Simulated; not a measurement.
# La2Al2S4O2, PBEsol with spin-orbit coupling: a self-consistent calculation at fixed positions

Program: an electronic-structure code (development build), plane waves with its own PAW datasets. The cell is a known structure type with other elements put in, at an estimated volume. It was generated, and needn't be a real material.

## Input

Lengths are in Å, energies in eV and positions fractional. Keys for the starting density, mixing and convergence are left out.

```yaml
crystal:
  lattice:
    - [3.991417, 0.0, 0.0]
    - [0.0, 4.002809, 0.0]
    - [0.0, 0.0, 12.44958]
  atoms:
    - { symbol: La, position: [0.25, 0.25, 0.09813] }
    - { symbol: La, position: [0.75, 0.75, 0.90187] }
    - { symbol: Al, position: [0.25, 0.25, 0.60748] }
    - { symbol: Al, position: [0.75, 0.75, 0.39252] }
    - { symbol: S, position: [0.25, 0.25, 0.4112] }
    - { symbol: S, position: [0.75, 0.75, 0.5888] }
    - { symbol: S, position: [0.25, 0.25, 0.7907] }
    - { symbol: S, position: [0.75, 0.75, 0.2093] }
    - { symbol: O, position: [0.75, 0.25, 0.0] }
    - { symbol: O, position: [0.25, 0.75, 0.0] }
kpoints:
  mp_grid: { grid: [5, 5, 2], shift: [0.5, 0.5, 0.0] }
magnetization:
  noncollinear: true
  spin_orbit: true
scf:
  occupations: { method: fermi_dirac, width: 0.038 }
hamiltonian:
  pseudopotentials: { kind: paw_fr }
  xc: pbesol
basis:
  ecutwfc: 420
```

## Result

- Free energy: -18058.2503 eV per cell, -1805.8250 eV per atom (its zero depends on the PAW datasets)
- Energy extrapolated to zero smearing: -18058.2503 eV per cell
- Valence electrons: 64
- k-points at the start of the run: 18
- Spin: spinor wavefunctions, with every site's spin moment under 0.01 μB

Electrons near each atom are the smooth valence density's integral over a sphere (radii in Å: La 1.40, Al 1.40, S 1.32, O 0.95). The spheres may overlap, only waves up to 11 Å⁻¹ are summed, and the values aren't ionic charges.

| Atom | Electrons |
|---|---|
| La 1 | 8.33 |
| La 2 | 8.33 |
| Al 3 | 1.84 |
| Al 4 | 1.84 |
| S 5 | 5.23 |
| S 6 | 5.23 |
| S 7 | 5.33 |
| S 8 | 5.33 |
| O 9 | 5.72 |
| O 10 | 5.72 |

Long-wave Fourier components of the smooth valence density, as its integral over the cell times exp(-iG·r), in electrons:

| h k l | d, Å | Re | Im |
|---|---|---|---|
| 0 0 1 | 12.450 | 17.6 | 0.00 |
| 0 0 2 | 6.225 | 13.3 | 0.00 |
| 0 0 3 | 4.150 | 3.34 | 0.00 |
| 0 1 1 | 3.811 | -2.05 | 0.00 |
| 0 1 -1 | 3.811 | 2.05 | 0.00 |
| 1 0 1 | 3.801 | -2.04 | 0.00 |
| 1 0 -1 | 3.801 | 2.04 | 0.00 |
| 0 1 2 | 3.367 | -1.71 | 0.00 |
| 0 1 -2 | 3.367 | 1.71 | 0.00 |
| 1 0 2 | 3.360 | -1.70 | 0.00 |
| 1 0 -2 | 3.360 | 1.70 | 0.00 |
| 0 0 4 | 3.112 | 1.63 | 0.00 |
| 0 1 3 | 2.881 | -15.3 | 0.00 |
| 0 1 -3 | 2.881 | 15.3 | 0.00 |

This state isn't known to be the ground state.
